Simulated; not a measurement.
# Mg2F, a composed functional: a self-consistent calculation at fixed positions

Program: an electronic-structure code (development build), plane waves with its own PAW datasets. The cell is a known structure type with other elements put in, at an estimated volume. It was generated, and needn't be a real material.

## Input

Lengths are in Å, energies in eV and positions fractional. Keys for the starting density, mixing and convergence are left out.

```yaml
crystal:
  lattice:
    - [0.0, 3.048381, 3.048381]
    - [3.048381, 0.0, 3.048381]
    - [3.048381, 3.048381, 0.0]
  atoms:
    - { symbol: Mg, position: [0.25, 0.25, 0.25] }
    - { symbol: Mg, position: [0.75, 0.75, 0.75] }
    - { symbol: F, position: [0.0, 0.0, 0.0] }
kpoints:
  mp_grid: { grid: [5, 5, 5], shift: [0.0, 0.0, 0.0] }
magnetization:
  spin_polarized: false
scf:
  occupations: { method: gaussian, width: 0.0652 }
  lower_state_search: "off"
hamiltonian:
  pseudopotentials: { kind: paw }
  xc: { exchange: { b88: 0.24, slater: 0.76 }, correlation: pbe }
basis:
  ecutwfc: 420
```

## Result

- Free energy: -4586.2508 eV per cell, -1528.7503 eV per atom (its zero depends on the PAW datasets)
- Energy extrapolated to zero smearing: -4586.2471 eV per cell
- Valence electrons: 27
- k-points at the start of the run: 10
- Spin: not polarised

Electrons near each atom are the smooth valence density's integral over a sphere (radii in Å: Mg 1.40, F 0.96). The spheres may overlap, only waves up to 11 Å⁻¹ are summed, and the values aren't ionic charges.

| Atom | Electrons |
|---|---|
| Mg 1 | 8.76 |
| Mg 2 | 8.76 |
| F 3 | 6.61 |

Long-wave Fourier components of the smooth valence density, as its integral over the cell times exp(-iG·r), in electrons:

| h k l | d, Å | Re | Im |
|---|---|---|---|
| 0 0 1 | 3.520 | 5.78 | 0.00 |
| 0 1 0 | 3.520 | 5.78 | 0.00 |
| 1 0 0 | 3.520 | 5.78 | 0.00 |
| 1 1 1 | 3.520 | 5.78 | 0.00 |
| 0 1 1 | 3.048 | -8.62 | 0.00 |
| 1 0 1 | 3.048 | -8.62 | 0.00 |
| 1 1 0 | 3.048 | -8.62 | 0.00 |
| 0 1 -1 | 2.155 | 16.3 | 0.00 |
| 1 0 -1 | 2.155 | 16.3 | 0.00 |
| 1 1 2 | 2.155 | 16.3 | 0.00 |
| 1 2 1 | 2.155 | 16.3 | 0.00 |
| 1 -1 0 | 2.155 | 16.3 | 0.00 |
| 2 1 1 | 2.155 | 16.3 | 0.00 |
| 0 1 2 | 1.838 | 3.53 | 0.00 |

This state isn't known to be the ground state.
